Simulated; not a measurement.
# Ru3Zr3Si3, PBE with spin-orbit coupling: a self-consistent calculation at fixed positions

Program: an electronic-structure code (development build), plane waves with its own PAW datasets. The cell is strained, with displaced atoms. It was generated, and needn't be a real material.

## Input

Lengths are in Å, energies in eV and positions fractional. Keys for the starting density, mixing and convergence are left out.

```yaml
crystal:
  lattice:
    - [3.304106, 5.958421, -0.040382]
    - [-3.284188, 5.946922, -0.181849]
    - [0.077714, -0.070484, 3.586887]
  atoms:
    - { symbol: Ru, position: [0.243451, 0.752799, 0.002353] }
    - { symbol: Ru, position: [0.756617, 0.98882, 0.994972] }
    - { symbol: Ru, position: [0.000755, 0.250855, 0.990382] }
    - { symbol: Zr, position: [0.576003, 0.420398, 0.482408] }
    - { symbol: Zr, position: [0.424458, 0.998554, 0.507149] }
    - { symbol: Zr, position: [0.996727, 0.578103, 0.495804] }
    - { symbol: Si, position: [0.008594, 0.999662, 0.488066] }
    - { symbol: Si, position: [0.339359, 0.335304, 0.971498] }
    - { symbol: Si, position: [0.655433, 0.683833, 3.7e-05] }
kpoints:
  mp_grid: { grid: [3, 3, 5], shift: [0.0, 0.0, 0.5] }
magnetization:
  noncollinear: true
  spin_orbit: true
scf:
  occupations: { method: fermi_dirac }
hamiltonian:
  pseudopotentials: { kind: paw_fr }
  xc: pbe
basis:
  ecutwfc: 420
```

## Result

- Free energy: -32110.0747 eV per cell, -3567.7861 eV per atom (its zero depends on the PAW datasets)
- Energy extrapolated to zero smearing: -32109.9919 eV per cell
- Valence electrons: 96
- k-points at the start of the run: 23
- Spin: spinor wavefunctions, with every site's spin moment under 0.01 μB

Electrons near each atom are the smooth valence density's integral over a sphere (radii in Å: Ru 1.40, Zr 1.40, Si 1.40). The spheres may overlap, only waves up to 11 Å⁻¹ are summed, and the values aren't ionic charges.

| Atom | Electrons |
|---|---|
| Ru 1 | 15.44 |
| Ru 2 | 15.36 |
| Ru 3 | 15.33 |
| Zr 4 | 10.16 |
| Zr 5 | 10.27 |
| Zr 6 | 10.19 |
| Si 7 | 4.10 |
| Si 8 | 3.89 |
| Si 9 | 3.92 |

Long-wave Fourier components of the smooth valence density, as its integral over the cell times exp(-iG·r), in electrons:

| h k l | d, Å | Re | Im |
|---|---|---|---|
| 1 1 0 | 5.949 | 5.78 | 0.40 |
| 1 0 0 | 5.772 | 7.15 | -0.05 |
| 0 1 0 | 5.749 | 6.86 | 1.16 |
| 0 0 1 | 3.582 | 13.7 | 0.38 |
| 2 1 0 | 3.404 | -14.0 | -10.1 |
| 1 2 0 | 3.390 | -15.3 | 9.05 |
| 1 -1 0 | 3.292 | -13.0 | 8.84 |
| 1 1 -1 | 3.123 | 11.7 | 1.46 |
| 0 1 -1 | 3.120 | 11.7 | -0.34 |
| 1 0 1 | 3.070 | 13.1 | 0.48 |
| 1 1 1 | 3.018 | 12.1 | -0.86 |
| 1 0 -1 | 3.018 | 12.6 | -0.71 |
| 2 2 0 | 2.975 | 2.94 | 0.45 |
| 0 1 1 | 2.966 | 12.7 | 1.82 |

This state isn't known to be the ground state.
